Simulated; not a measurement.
# Yb4Mg4Pd4, a composed functional: a self-consistent calculation at fixed positions

Program: an electronic-structure code (development build), plane waves with its own PAW datasets. The cell is a slab in vacuum. It was generated, and needn't be a real material.

## Input

Lengths are in Å, energies in eV and positions fractional. Keys for the starting density, mixing and convergence are left out.

```yaml
crystal:
  lattice:
    - [4.260775, 0.0, 0.0]
    - [0.024545, -7.335353, 0.0]
    - [0.0, 0.0, 24.89945139]
  atoms:
    - { symbol: Yb, position: [0.262591, 0.034353, 0.35674504] }
    - { symbol: Yb, position: [0.770313, 0.468021, 0.52986062] }
    - { symbol: Yb, position: [0.260681, 0.548631, 0.40666885] }
    - { symbol: Yb, position: [0.723624, 0.97992, 0.57499636] }
    - { symbol: Mg, position: [0.226479, 0.130952, 0.48931307] }
    - { symbol: Mg, position: [0.739664, 0.378873, 0.65862702] }
    - { symbol: Mg, position: [0.247923, 0.652655, 0.62155944] }
    - { symbol: Mg, position: [0.729557, 0.862832, 0.44005575] }
    - { symbol: Pd, position: [0.253646, 0.290043, 0.60048065] }
    - { symbol: Pd, position: [0.74651, 0.247529, 0.42063503] }
    - { symbol: Pd, position: [0.209841, 0.789377, 0.50734507] }
    - { symbol: Pd, position: [0.768779, 0.75906, 0.34137298] }
kpoints:
  mp_grid: { grid: [4, 3, 1], shift: [0.5, 0.5, 0.0] }
magnetization:
  spin_polarized: false
scf:
  occupations: { method: fermi_dirac }
  lower_state_search: "off"
hamiltonian:
  pseudopotentials: { kind: paw }
  xc:
    exchange: { pbe: { weight: 1.0, kappa: 0.482, mu: 0.223 } }
    correlation: pbe
efield:
  axis: 3
  dipole_correction: true
  amplitude: 0.298
basis:
  ecutwfc: 420
```

## Result

- Free energy: -90688.6117 eV per cell, -7557.3843 eV per atom (its zero depends on the PAW datasets)
- Energy extrapolated to zero smearing: -90688.3373 eV per cell
- Valence electrons: 208
- k-points at the start of the run: 6
- Spin: not polarised

Electrons near each atom are the smooth valence density's integral over a sphere (radii in Å: Yb 1.40, Mg 1.40, Pd 1.40). The spheres may overlap, only waves up to 11 Å⁻¹ are summed, and the values aren't ionic charges.

| Atom | Electrons |
|---|---|
| Yb 1 | 22.00 |
| Yb 2 | 21.99 |
| Yb 3 | 21.98 |
| Yb 4 | 21.98 |
| Mg 5 | 9.06 |
| Mg 6 | 8.90 |
| Mg 7 | 8.88 |
| Mg 8 | 9.11 |
| Pd 9 | 17.28 |
| Pd 10 | 17.22 |
| Pd 11 | 17.31 |
| Pd 12 | 17.21 |

Long-wave Fourier components of the smooth valence density, as the integral over the cell of the density times exp(-iG·r), in electrons:

| h k l | d, Å | Re | Im |
|---|---|---|---|
| 0 0 1 | 24.899 | -169 | -18.0 |
| 0 0 2 | 12.450 | 77.5 | 18.6 |
| 0 0 3 | 8.300 | 8.25 | -0.39 |
| 0 1 0 | 7.335 | 2.23 | 1.79 |
| 0 1 1 | 7.036 | 16.6 | -14.2 |
| 0 1 -1 | 7.036 | -16.5 | 14.2 |
| 0 1 2 | 6.320 | -22.3 | 10.3 |
| 0 1 -2 | 6.320 | 13.2 | -14.7 |
| 0 0 4 | 6.225 | -45.7 | -21.7 |
| 0 1 3 | 5.496 | 9.99 | 4.79 |
| 0 1 -3 | 5.496 | 3.56 | -6.35 |
| 0 0 5 | 4.980 | 34.3 | 30.8 |
| 0 1 4 | 4.746 | 8.93 | -13.9 |
| 0 1 -4 | 4.746 | -16.8 | 33.8 |

This state isn't known to be the ground state.
